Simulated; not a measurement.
# HgSnPd2S4, r2SCAN: a self-consistent calculation at fixed positions

Program: an electronic-structure code (development build), plane waves with its own PAW datasets. The cell is a known structure type with other elements put in, at an estimated volume. It was generated, and needn't be a real material.

## Input

Lengths are in Å, energies in eV and positions fractional. Keys for the starting density, mixing and convergence are left out.

```yaml
crystal:
  lattice:
    - [0.0, 5.666383, 0.0]
    - [5.666383, 0.0, 0.0]
    - [2.833191, 2.833191, -5.514258]
  atoms:
    - { symbol: Hg, position: [0.0, 0.0, 0.0] }
    - { symbol: Sn, position: [0.5, 0.5, 0.0] }
    - { symbol: Pd, position: [0.25, 0.75, 0.5] }
    - { symbol: Pd, position: [0.75, 0.25, 0.5] }
    - { symbol: S, position: [0.60342, 0.60342, 0.27356] }
    - { symbol: S, position: [0.39658, 0.87698, 0.72644] }
    - { symbol: S, position: [0.12302, 0.12302, 0.27356] }
    - { symbol: S, position: [0.87698, 0.39658, 0.72644] }
kpoints:
  mp_grid: { grid: [4, 4, 3], shift: [0.0, 0.0, 0.0] }
magnetization:
  spin_polarized: false
scf:
  occupations: { method: fermi_dirac }
  lower_state_search: "off"
hamiltonian:
  pseudopotentials: { kind: paw }
  xc: r2scan
basis:
  ecutwfc: 500
```

## Result

- Free energy: -37462.7821 eV per cell, -4682.8478 eV per atom (its zero depends on the PAW datasets)
- Energy extrapolated to zero smearing: -37462.6972 eV per cell
- Valence electrons: 94
- k-points at the start of the run: 17
- Spin: not polarised

Electrons near each atom are the smooth valence density's integral over a sphere (radii in Å: Hg 1.40, Sn 1.40, Pd 1.40, S 1.32). The spheres may overlap, only waves up to 11 Å⁻¹ are summed, and the values aren't ionic charges.

| Atom | Electrons |
|---|---|
| Hg 1 | 18.60 |
| Sn 2 | 12.33 |
| Pd 3 | 17.46 |
| Pd 4 | 17.46 |
| S 5 | 5.46 |
| S 6 | 5.46 |
| S 7 | 5.46 |
| S 8 | 5.46 |

Long-wave Fourier components of the smooth valence density, as its integral over the cell times exp(-iG·r), in electrons:

| h k l | d, Å | Re | Im |
|---|---|---|---|
| 0 0 1 | 5.514 | -5.51 | 0.00 |
| 0 1 0 | 5.040 | 4.85 | 0.00 |
| 0 1 1 | 5.040 | 4.85 | 0.00 |
| 1 0 0 | 5.040 | 4.85 | 0.00 |
| 1 0 1 | 5.040 | 4.85 | 0.00 |
| 1 -1 0 | 4.007 | -2.92 | 0.00 |
| 1 1 1 | 4.007 | -2.91 | 0.00 |
| 1 1 2 | 3.241 | 46.5 | 11.6 |
| 1 -1 1 | 3.241 | 46.5 | -11.6 |
| 1 -1 -1 | 3.241 | 46.5 | 11.6 |
| 1 1 0 | 3.241 | 46.5 | -11.6 |
| 0 1 2 | 3.084 | 5.12 | 0.00 |
| 0 1 -1 | 3.084 | 5.12 | 0.00 |
| 1 0 2 | 3.084 | 5.12 | 0.00 |

This state isn't known to be the ground state.
